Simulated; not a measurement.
# Ni3Se2Pb2, PBE: a self-consistent calculation at fixed positions

Program: an electronic-structure code (development build), plane waves with its own PAW datasets. The cell is strained, with displaced atoms. It was generated, and needn't be a real material.

## Input

Lengths are in Å, energies in eV and positions fractional. Keys for the starting density, mixing and convergence are left out.

```yaml
crystal:
  lattice:
    - [2.749997, 4.751486, -0.025303]
    - [-2.710037, 4.728415, 0.012258]
    - [-0.045165, -3.166352, 4.79422]
  atoms:
    - { symbol: Ni, position: [0.988804, 0.025504, 0.504601], spin: 2, spin_axis: [-0.43663, 0.88736, -0.14814] }
    - { symbol: Ni, position: [0.520317, 0.976367, 0.508742], spin: 2, spin_axis: [-0.16629, 0.98586, 0.02069] }
    - { symbol: Ni, position: [0.996173, 0.49822, 0.494595], spin: 2, spin_axis: [-0.31495, -0.94208, 0.11527] }
    - { symbol: Se, position: [0.287296, 0.277189, 0.838829] }
    - { symbol: Se, position: [0.717911, 0.700717, 0.142292] }
    - { symbol: Pb, position: [0.499474, 0.488643, 0.490985] }
    - { symbol: Pb, position: [0.009652, 0.998677, 0.998951] }
kpoints:
  mp_grid: { grid: [4, 4, 4], shift: [0.5, 0.0, 0.0] }
magnetization:
  noncollinear: true
  spin_orbit: false
scf:
  occupations: { method: methfessel_paxton, width: 0.0485 }
hamiltonian:
  pseudopotentials: { kind: paw }
  xc: pbe
basis:
  ecutwfc: 420
```

## Result

- Free energy: -52271.4054 eV per cell, -7467.3436 eV per atom (its zero depends on the PAW datasets)
- Energy extrapolated to zero smearing: -52271.4053 eV per cell
- Valence electrons: 114
- k-points at the start of the run: 64
- Spin: spinor wavefunctions
- Total spin moment of the cell: about (-0.4, 0.3, 0.0) μB

Electrons near each atom are the smooth valence density's integral over a sphere (radii in Å: Ni 1.38, Se 1.40, Pb 1.40). The spheres may overlap, only waves up to 11 Å⁻¹ are summed, and the values aren't ionic charges. The spin moments are the program's own, under a smooth weight round each atom that overlaps its neighbours', so an atom can show some of a neighbour's spin and they needn't add up to the total.

| Atom | Electrons | Spin moment (x, y, z), μB |
|---|---|---|
| Ni 1 | 17.86 | -0.10, 0.07, 0.00 |
| Ni 2 | 17.86 | -0.10, 0.07, 0.00 |
| Ni 3 | 17.94 | -0.11, 0.08, 0.00 |
| Se 4 | 15.30 | -0.02, 0.01, 0.00 |
| Se 5 | 15.20 | -0.02, 0.01, 0.00 |
| Pb 6 | 12.08 | 0.00, 0.00, 0.00 |
| Pb 7 | 11.98 | 0.00, 0.00, 0.00 |

Long-wave Fourier components of the smooth valence density, as its integral over the cell times exp(-iG·r), in electrons:

| h k l | d, Å | Re | Im |
|---|---|---|---|
| 0 0 1 | 4.790 | -32.3 | 1.20 |
| 1 1 -1 | 4.505 | 11.5 | 1.42 |
| 0 1 0 | 4.493 | 9.13 | -1.44 |
| 1 0 0 | 4.491 | 10.1 | 2.94 |
| 1 0 -1 | 3.985 | -19.4 | -1.86 |
| 1 1 0 | 3.952 | -18.9 | -3.21 |
| 0 1 -1 | 3.923 | -19.2 | -1.50 |
| 0 1 1 | 2.872 | 14.8 | 4.70 |
| 1 1 -2 | 2.866 | 16.0 | -3.46 |
| 1 0 1 | 2.847 | 14.7 | -3.09 |
| 2 1 -1 | 2.745 | 20.8 | -0.24 |
| 1 -1 0 | 2.730 | 20.8 | 3.71 |
| 1 2 -1 | 2.725 | 20.6 | 7.14 |
| 1 0 -2 | 2.473 | -3.93 | 3.64 |

This state isn't known to be the ground state.
